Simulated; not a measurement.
# K2Yb2S4, PBE: a self-consistent calculation at fixed positions

Program: an electronic-structure code (development build), plane waves with its own PAW datasets. The cell is strained, with displaced atoms. It was generated, and needn't be a real material.

## Input

Lengths are in Å, energies in eV and positions fractional. Keys for the starting density, mixing and convergence are left out.

```yaml
crystal:
  lattice:
    - [6.125437, 3.509617, 0.017585]
    - [-2.051541, 3.526468, -0.014377]
    - [2.07114, 1.156343, 7.548574]
  atoms:
    - { symbol: K, position: [0.024925, 0.020178, 0.957271] }
    - { symbol: K, position: [0.473939, 0.468763, 0.010488] }
    - { symbol: Yb, position: [0.972859, 0.526212, 0.464929] }
    - { symbol: Yb, position: [0.466912, 0.005516, 0.542243] }
    - { symbol: S, position: [0.268842, 0.56197, 0.696001] }
    - { symbol: S, position: [0.775272, 0.976722, 0.659828] }
    - { symbol: S, position: [0.265304, 0.05803, 0.268619] }
    - { symbol: S, position: [0.758703, 0.521072, 0.275845] }
kpoints:
  mp_grid: { grid: [3, 5, 3], shift: [0.5, 0.0, 0.0] }
magnetization:
  spin_polarized: false
scf:
  occupations: { method: fermi_dirac }
  lower_state_search: "off"
hamiltonian:
  pseudopotentials: { kind: paw }
  xc: pbe
basis:
  ecutwfc: 420
```

## Result

- Free energy: -34285.1130 eV per cell, -4285.6391 eV per atom (its zero depends on the PAW datasets)
- Energy extrapolated to zero smearing: -34284.8805 eV per cell
- Valence electrons: 90
- k-points at the start of the run: 23
- Spin: not polarised

Electrons near each atom are the smooth valence density's integral over a sphere (radii in Å: K 1.40, Yb 1.40, S 1.32). The spheres may overlap, only waves up to 11 Å⁻¹ are summed, and the values aren't ionic charges.

| Atom | Electrons |
|---|---|
| K 1 | 7.86 |
| K 2 | 7.88 |
| Yb 3 | 22.04 |
| Yb 4 | 22.05 |
| S 5 | 5.46 |
| S 6 | 5.40 |
| S 7 | 5.27 |
| S 8 | 5.30 |

Long-wave Fourier components of the smooth valence density, as its integral over the cell times exp(-iG·r), in electrons:

| h k l | d, Å | Re | Im |
|---|---|---|---|
| 0 0 1 | 7.543 | -33.6 | 1.44 |
| 1 0 0 | 6.730 | 0.15 | -3.28 |
| 1 0 1 | 6.002 | 1.85 | -10.2 |
| 1 0 -1 | 4.404 | -3.15 | 4.34 |
| 0 1 0 | 4.080 | 0.33 | 1.68 |
| 1 0 2 | 3.818 | -1.91 | 19.7 |
| 0 0 2 | 3.771 | 31.9 | -2.89 |
| 0 1 -1 | 3.599 | 0.85 | -15.3 |
| 0 1 1 | 3.578 | -2.37 | 5.72 |
| 1 -1 0 | 3.495 | -21.2 | -10.5 |
| 2 0 1 | 3.490 | -18.1 | -11.1 |
| 1 1 0 | 3.482 | -24.7 | -2.75 |
| 1 -1 1 | 3.389 | 31.1 | 6.68 |
| 2 0 0 | 3.365 | 30.4 | 15.7 |

This state isn't known to be the ground state.
